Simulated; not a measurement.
# Li3CeTl2, revPBE with spin-orbit coupling: a self-consistent calculation at fixed positions

Program: an electronic-structure code (development build), plane waves with its own PAW datasets. The cell is a known structure type with other elements put in, then strained and with its atoms displaced. It was generated, and needn't be a real material.

## Input

Lengths are in Å, energies in eV and positions fractional. Keys for the starting density, mixing and convergence are left out.

```yaml
crystal:
  lattice:
    - [2.304216, 3.984601, -0.002805]
    - [-2.298329, 3.981202, -8.0e-05]
    - [-0.004355, -0.002661, 7.375863]
  atoms:
    - { symbol: Li, position: [0.288667, 0.348161, 0.668231] }
    - { symbol: Li, position: [0.655918, 0.644851, 0.36088] }
    - { symbol: Li, position: [0.919111, 0.053906, 0.489337] }
    - { symbol: Ce, position: [0.988906, 0.972918, 0.991663], spin: 1, spin_axis: [-0.00059, -0.00036, 1.0] }
    - { symbol: Tl, position: [0.312532, 0.345736, 0.205696] }
    - { symbol: Tl, position: [0.724017, 0.580489, 0.80144] }
kpoints:
  mp_grid: { grid: [5, 5, 3], shift: [0.5, 0.0, 0.0] }
magnetization:
  noncollinear: true
  spin_orbit: true
scf:
  occupations: { method: gaussian, width: 0.0194 }
hamiltonian:
  pseudopotentials: { kind: paw_fr }
  xc: revpbe
basis:
  ecutwfc: 420
```

## Result

- Free energy: -30185.5083 eV per cell, -5030.9181 eV per atom (its zero depends on the PAW datasets)
- Energy extrapolated to zero smearing: -30185.5076 eV per cell
- Valence electrons: 47
- k-points at the start of the run: 75
- Spin: spinor wavefunctions
- Total spin moment of the cell: about (0.3, -0.1, 0.7) μB

Electrons near each atom are the smooth valence density's integral over a sphere (radii in Å: Li 1.40, Ce 1.40, Tl 1.40). The spheres may overlap, only waves up to 11 Å⁻¹ are summed, and the values aren't ionic charges. The spin moments are the program's own, under a smooth weight round each atom that overlaps its neighbours', so an atom can show some of a neighbour's spin and they needn't add up to the total.

| Atom | Electrons | Spin moment (x, y, z), μB |
|---|---|---|
| Li 1 | 2.72 | 0.00, 0.00, 0.00 |
| Li 2 | 2.60 | 0.00, 0.00, 0.01 |
| Li 3 | 2.51 | 0.00, 0.00, 0.00 |
| Ce 4 | 9.43 | 0.25, -0.11, 0.48 |
| Tl 5 | 11.45 | 0.01, 0.00, 0.02 |
| Tl 6 | 11.54 | 0.01, 0.00, 0.01 |

Long-wave Fourier components of the smooth valence density, as its integral over the cell times exp(-iG·r), in electrons:

| h k l | d, Å | Re | Im |
|---|---|---|---|
| 0 0 1 | 7.376 | 11.2 | 0.48 |
| 1 0 0 | 3.988 | 2.00 | 1.79 |
| 1 1 0 | 3.983 | -1.33 | 0.63 |
| 0 1 0 | 3.983 | -6.83 | -2.68 |
| 0 0 2 | 3.688 | -7.23 | 1.80 |
| 1 0 -1 | 3.510 | 15.3 | -2.55 |
| 1 0 1 | 3.506 | -8.02 | 2.17 |
| 1 1 -1 | 3.506 | -8.27 | -0.20 |
| 0 1 1 | 3.505 | -5.89 | -1.37 |
| 1 1 1 | 3.503 | 13.4 | 2.08 |
| 0 1 -1 | 3.503 | 9.07 | 3.02 |
| 1 0 -2 | 2.709 | 17.9 | 1.01 |
| 1 1 -2 | 2.707 | 1.68 | -0.54 |
| 0 1 2 | 2.707 | 6.20 | 1.52 |

This state isn't known to be the ground state. An open f shell has many self-consistent states, and a run often ends in a higher one.
